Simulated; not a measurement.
# Si2K4F11S, r2SCAN: a self-consistent calculation at fixed positions

Program: an electronic-structure code (development build), plane waves with its own PAW datasets. The cell is a crystal's, with a point defect. It was generated, and needn't be a real material.

## Input

Lengths are in Å, energies in eV and positions fractional. Keys for the starting density, mixing and convergence are left out.

```yaml
crystal:
  lattice:
    - [-4.076803, 8.282699, 4.107406]
    - [4.129568, 0.01207, 4.13603]
    - [4.118326, 4.150455, 0.023312]
  atoms:
    - { symbol: Si, position: [0.995757, 0.011016, 0.00289] }
    - { symbol: Si, position: [0.503392, 0.501621, 0.989967] }
    - { symbol: K, position: [0.124744, 0.386638, 0.239943] }
    - { symbol: K, position: [0.624435, 0.876989, 0.247125] }
    - { symbol: K, position: [0.380072, 0.124154, 0.737221] }
    - { symbol: K, position: [0.871929, 0.619045, 0.750452] }
    - { symbol: F, position: [0.396531, 0.621393, 0.18935] }
    - { symbol: F, position: [0.899883, 0.115235, 0.206369] }
    - { symbol: S, position: [0.105552, 0.892976, 0.20441] }
    - { symbol: F, position: [0.607098, 0.406457, 0.202008] }
    - { symbol: F, position: [0.108021, 0.897994, 0.785291] }
    - { symbol: F, position: [0.5978, 0.391837, 0.800977] }
    - { symbol: F, position: [0.399716, 0.610523, 0.782896] }
    - { symbol: F, position: [0.891092, 0.100603, 0.804933] }
    - { symbol: F, position: [0.110644, 0.321527, 0.789413] }
    - { symbol: F, position: [0.602404, 0.807583, 0.796] }
    - { symbol: F, position: [0.393048, 0.181985, 0.206575] }
    - { symbol: F, position: [0.891016, 0.671515, 0.228005] }
kpoints:
  mp_grid: { grid: [2, 4, 4], shift: [0.5, 0.5, 0.0] }
magnetization:
  spin_polarized: false
scf:
  occupations: { method: fermi_dirac }
  lower_state_search: "off"
hamiltonian:
  pseudopotentials: { kind: paw }
  xc: r2scan
basis:
  ecutwfc: 500
```

## Result

- Free energy: -17280.9472 eV per cell, -960.0526 eV per atom (its zero depends on the PAW datasets)
- Energy extrapolated to zero smearing: -17280.8590 eV per cell
- Valence electrons: 127
- k-points at the start of the run: 16
- Spin: not polarised

Electrons near each atom are the smooth valence density's integral over a sphere (radii in Å: Si 1.40, K 1.40, F 0.96, S 1.32). The spheres may overlap, only waves up to 11 Å⁻¹ are summed, and the values aren't ionic charges.

| Atom | Electrons |
|---|---|
| Si 1 | 7.32 |
| Si 2 | 7.67 |
| K 3 | 7.85 |
| K 4 | 7.80 |
| K 5 | 7.82 |
| K 6 | 7.82 |
| F 7 | 6.80 |
| F 8 | 6.84 |
| S 9 | 5.75 |
| F 10 | 6.80 |
| F 11 | 6.76 |
| F 12 | 6.86 |
| F 13 | 6.82 |
| F 14 | 6.82 |
| F 15 | 6.79 |
| F 16 | 6.84 |
| F 17 | 6.79 |
| F 18 | 6.76 |

Long-wave Fourier components of the smooth valence density, as its integral over the cell times exp(-iG·r), in electrons:

| h k l | d, Å | Re | Im |
|---|---|---|---|
| 1 0 0 | 9.489 | -1.98 | 0.84 |
| 1 0 1 | 4.988 | 0.55 | 0.69 |
| 0 1 1 | 4.980 | -1.88 | 0.56 |
| 0 1 0 | 4.975 | -2.61 | -0.34 |
| 1 1 1 | 4.785 | 23.0 | 1.68 |
| 1 -1 0 | 4.767 | 21.2 | 2.21 |
| 0 0 1 | 4.749 | 24.3 | 2.03 |
| 2 0 0 | 4.745 | 22.9 | 1.93 |
| 2 0 1 | 4.143 | 8.37 | 0.24 |
| 1 1 0 | 4.117 | 3.34 | -2.21 |
| 1 -1 -1 | 4.111 | 4.19 | 1.05 |
| 2 1 1 | 3.800 | 0.80 | 1.65 |
| 2 -1 0 | 3.784 | 0.39 | 3.01 |
| 1 0 -1 | 3.761 | -3.25 | 0.22 |

This state isn't known to be the ground state.
